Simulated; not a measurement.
# Tl2O2, a composed functional: a self-consistent calculation at fixed positions

Program: an electronic-structure code (development build), plane waves with its own PAW datasets. The cell is a known structure type with other elements put in, at an estimated volume. It was generated, and needn't be a real material.

## Input

Lengths are in Å, energies in eV and positions fractional. Keys for the starting density, mixing and convergence are left out.

```yaml
crystal:
  lattice:
    - [3.941159, 0.0, 0.0]
    - [-1.97058, 3.413148, 0.0]
    - [0.0, 0.0, 6.316287]
  atoms:
    - { symbol: Tl, position: [0.66667, 0.33333, 0.0] }
    - { symbol: Tl, position: [0.33334, 0.66667, 0.5] }
    - { symbol: O, position: [0.66667, 0.33333, 0.345] }
    - { symbol: O, position: [0.33334, 0.66667, 0.845] }
kpoints:
  mp_grid: { grid: [3, 3, 2], shift: [0, 0, 0] }
magnetization:
  spin_polarized: false
scf:
  occupations: { method: gaussian, width: 0.094 }
hamiltonian:
  pseudopotentials: { kind: paw }
  xc: { preset: r2scan0, exx: 0.331 }
basis:
  ecutwfc: 500
```

## Result

The hybrid ran on the mesh above. Its free energy and density were then corrected to a 5×5×3 mesh, by adding the change that an r2SCAN run showed between the two meshes.

- Free energy: -24041.6812 eV per cell, -6010.4203 eV per atom (its zero depends on the PAW datasets)
- Valence electrons: 38
- k-points at the start of the run: 6
- Spin: not polarised

Electrons near each atom are the smooth valence density's integral over a sphere (radii in Å: Tl 1.40, O 0.95). The spheres may overlap, only waves up to 11 Å⁻¹ are summed, and the values aren't ionic charges.

| Atom | Electrons |
|---|---|
| Tl 1 | 11.12 |
| Tl 2 | 11.12 |
| O 3 | 5.55 |
| O 4 | 5.55 |

Long-wave Fourier components of the smooth valence density, as its integral over the cell times exp(-iG·r), in electrons:

| h k l | d, Å | Re | Im |
|---|---|---|---|
| 1 0 0 | 3.413 | -12.7 | 0.00 |
| 1 -1 0 | 3.413 | -12.7 | 0.00 |
| 0 1 0 | 3.413 | -12.7 | 0.00 |
| 0 0 2 | 3.158 | 11.1 | 8.80 |
| 0 1 1 | 3.003 | -6.45 | -7.59 |
| 0 1 -1 | 3.003 | 6.45 | -7.59 |
| 1 0 1 | 3.003 | 6.45 | 7.59 |
| 1 0 -1 | 3.003 | -6.45 | 7.59 |
| 1 -1 1 | 3.003 | -6.45 | -7.59 |
| 1 -1 -1 | 3.003 | 6.45 | -7.59 |
| 0 1 2 | 2.318 | -3.73 | -3.32 |
| 0 1 -2 | 2.318 | -3.73 | 3.32 |
| 1 0 2 | 2.318 | -3.73 | -3.32 |
| 1 0 -2 | 2.318 | -3.73 | 3.32 |

This state isn't known to be the ground state.
